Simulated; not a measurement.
# Au2Br6Al2, a composed functional: a self-consistent calculation at fixed positions

Program: an electronic-structure code (development build), plane waves with its own PAW datasets. The cell is a known structure type with other elements put in, at an estimated volume. It was generated, and needn't be a real material.

## Input

Lengths are in Å, energies in eV and positions fractional. Keys for the starting density, mixing and convergence are left out.

```yaml
crystal:
  lattice:
    - [0.0, 7.155651, 0.0]
    - [7.155651, 0.0, 0.0]
    - [3.577825, 3.577825, -5.214158]
  atoms:
    - { symbol: Au, position: [0.0, 0.0, 0.0] }
    - { symbol: Au, position: [0.5, 0.5, 0.0] }
    - { symbol: Br, position: [0.222, 0.222, 0.0] }
    - { symbol: Br, position: [0.222, 0.778, 0.0] }
    - { symbol: Br, position: [0.778, 0.778, 0.0] }
    - { symbol: Br, position: [0.778, 0.222, 0.0] }
    - { symbol: Br, position: [0.7122, 0.7122, 0.5756] }
    - { symbol: Br, position: [0.2878, 0.2878, 0.4244] }
    - { symbol: Al, position: [0.75, 0.25, 0.5] }
    - { symbol: Al, position: [0.25, 0.75, 0.5] }
kpoints:
  mp_grid: { grid: [3, 3, 4], shift: [0.0, 0.0, 0.5] }
magnetization:
  spin_polarized: false
scf:
  occupations: { method: fermi_dirac }
  lower_state_search: "off"
hamiltonian:
  pseudopotentials: { kind: paw }
  xc:
    exchange: { pbe: { weight: 1.0, kappa: 0.746, mu: 0.2028 } }
    correlation: pbe
basis:
  ecutwfc: 420
```

## Result

- Free energy: -43948.7245 eV per cell, -4394.8725 eV per atom (its zero depends on the PAW datasets)
- Energy extrapolated to zero smearing: -43948.7242 eV per cell
- Valence electrons: 86
- k-points at the start of the run: 12
- Spin: not polarised

Electrons near each atom are the smooth valence density's integral over a sphere (radii in Å: Au 1.40, Br 1.40, Al 1.40). The spheres may overlap, only waves up to 11 Å⁻¹ are summed, and the values aren't ionic charges.

| Atom | Electrons |
|---|---|
| Au 1 | 18.61 |
| Au 2 | 18.30 |
| Br 3 | 6.33 |
| Br 4 | 6.33 |
| Br 5 | 6.33 |
| Br 6 | 6.33 |
| Br 7 | 6.36 |
| Br 8 | 6.36 |
| Al 9 | 1.44 |
| Al 10 | 1.44 |

Long-wave Fourier components of the smooth valence density, as its integral over the cell times exp(-iG·r), in electrons:

| h k l | d, Å | Re | Im |
|---|---|---|---|
| 0 1 0 | 5.900 | 1.19 | 0.00 |
| 0 1 1 | 5.900 | 1.19 | 0.00 |
| 1 0 0 | 5.900 | 1.19 | 0.00 |
| 1 0 1 | 5.900 | 1.19 | 0.00 |
| 0 0 1 | 5.214 | 40.3 | 0.00 |
| 1 1 1 | 5.060 | 39.4 | 0.00 |
| 1 -1 0 | 5.060 | 39.4 | 0.00 |
| 1 1 0 | 3.631 | 22.0 | 0.00 |
| 1 1 2 | 3.631 | 22.0 | 0.00 |
| 1 -1 1 | 3.631 | 22.0 | 0.00 |
| 1 -1 -1 | 3.631 | 22.0 | 0.00 |
| 0 2 1 | 3.578 | 21.5 | 0.00 |
| 2 0 1 | 3.578 | 21.5 | 0.00 |
| 0 1 2 | 3.127 | 6.06 | 0.00 |

This state isn't known to be the ground state.
